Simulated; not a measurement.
# Cu2TbGe2, PBE +U: a self-consistent calculation at fixed positions

Program: an electronic-structure code (development build), plane waves with its own PAW datasets. The cell is a known structure type with other elements put in, at an estimated volume. It was generated, and needn't be a real material.

## Input

Lengths are in Å, energies in eV and positions fractional. Keys for the starting density, mixing and convergence are left out.

```yaml
crystal:
  lattice:
    - [0.0, 4.26590034, 0.0]
    - [4.26590034, 0.0, 0.0]
    - [2.13295017, 2.13295017, -4.99204346]
  atoms:
    - { symbol: Cu, position: [0.75, 0.25, 0.5], spin: 1.0 }
    - { symbol: Cu, position: [0.25, 0.75, 0.5], spin: 1.0 }
    - { symbol: Tb, position: [0.0, 0.0, 0.0], spin: 6.0 }
    - { symbol: Ge, position: [0.369, 0.369, 0.262] }
    - { symbol: Ge, position: [0.631, 0.631, 0.738] }
kpoints:
  mp_grid: { grid: [5, 5, 4], shift: [0.5, 0.5, 0.5] }
magnetization:
  spin_polarized: true
scf:
  occupations: { method: fermi_dirac }
hamiltonian:
  pseudopotentials: { kind: paw }
  xc: pbe
  hubbard:
    projectors: all-electron-ortho-atomic
    sites:
      - { species: Cu, l: d, u_eff: 2.19 }
      - { species: Tb, l: f, u_eff: 4.9 }
basis:
  ecutwfc: 420
```

## Result

- Free energy: -31785.3849 eV per cell, -6357.0770 eV per atom (its zero depends on the PAW datasets)
- Energy extrapolated to zero smearing: -31785.3530 eV per cell
- Valence electrons: 85
- k-points at the start of the run: 30
- Spin: collinear
- Total spin moment of the cell: about 6.1 μB

Electrons near each atom are the smooth valence density's integral over a sphere (radii in Å: Cu 1.40, Tb 1.40, Ge 1.40). The spheres may overlap, only waves up to 11 Å⁻¹ are summed, and the values aren't ionic charges. The spin moments are the program's own, from other spheres that don't overlap.

| Atom | Electrons | Spin moment, μB |
|---|---|---|
| Cu 1 | 18.76 | -0.01 |
| Cu 2 | 18.76 | -0.01 |
| Tb 3 | 16.57 | 6.09 |
| Ge 4 | 13.17 | -0.01 |
| Ge 5 | 13.17 | -0.01 |

Long-wave Fourier components of the smooth valence density, as its integral over the cell times exp(-iG·r), in electrons:

| h k l | d, Å | Re | Im |
|---|---|---|---|
| 0 0 1 | 4.992 | -20.7 | 0.00 |
| 0 1 0 | 3.923 | -1.40 | 0.00 |
| 0 1 1 | 3.923 | -1.40 | 0.00 |
| 1 0 0 | 3.923 | -1.40 | 0.00 |
| 1 0 1 | 3.923 | -1.40 | 0.00 |
| 1 1 1 | 3.016 | 1.55 | 0.00 |
| 1 -1 0 | 3.016 | 1.55 | 0.00 |
| 0 1 2 | 2.624 | 24.1 | 0.00 |
| 0 1 -1 | 2.624 | 24.1 | 0.00 |
| 1 0 2 | 2.624 | 24.1 | 0.00 |
| 1 0 -1 | 2.624 | 24.1 | 0.00 |
| 1 1 0 | 2.582 | 35.7 | 0.00 |
| 1 1 2 | 2.582 | 35.7 | 0.00 |
| 1 -1 1 | 2.582 | 35.7 | 0.00 |

This state isn't known to be the ground state. An open f shell has many self-consistent states, and a run often ends in a higher one.
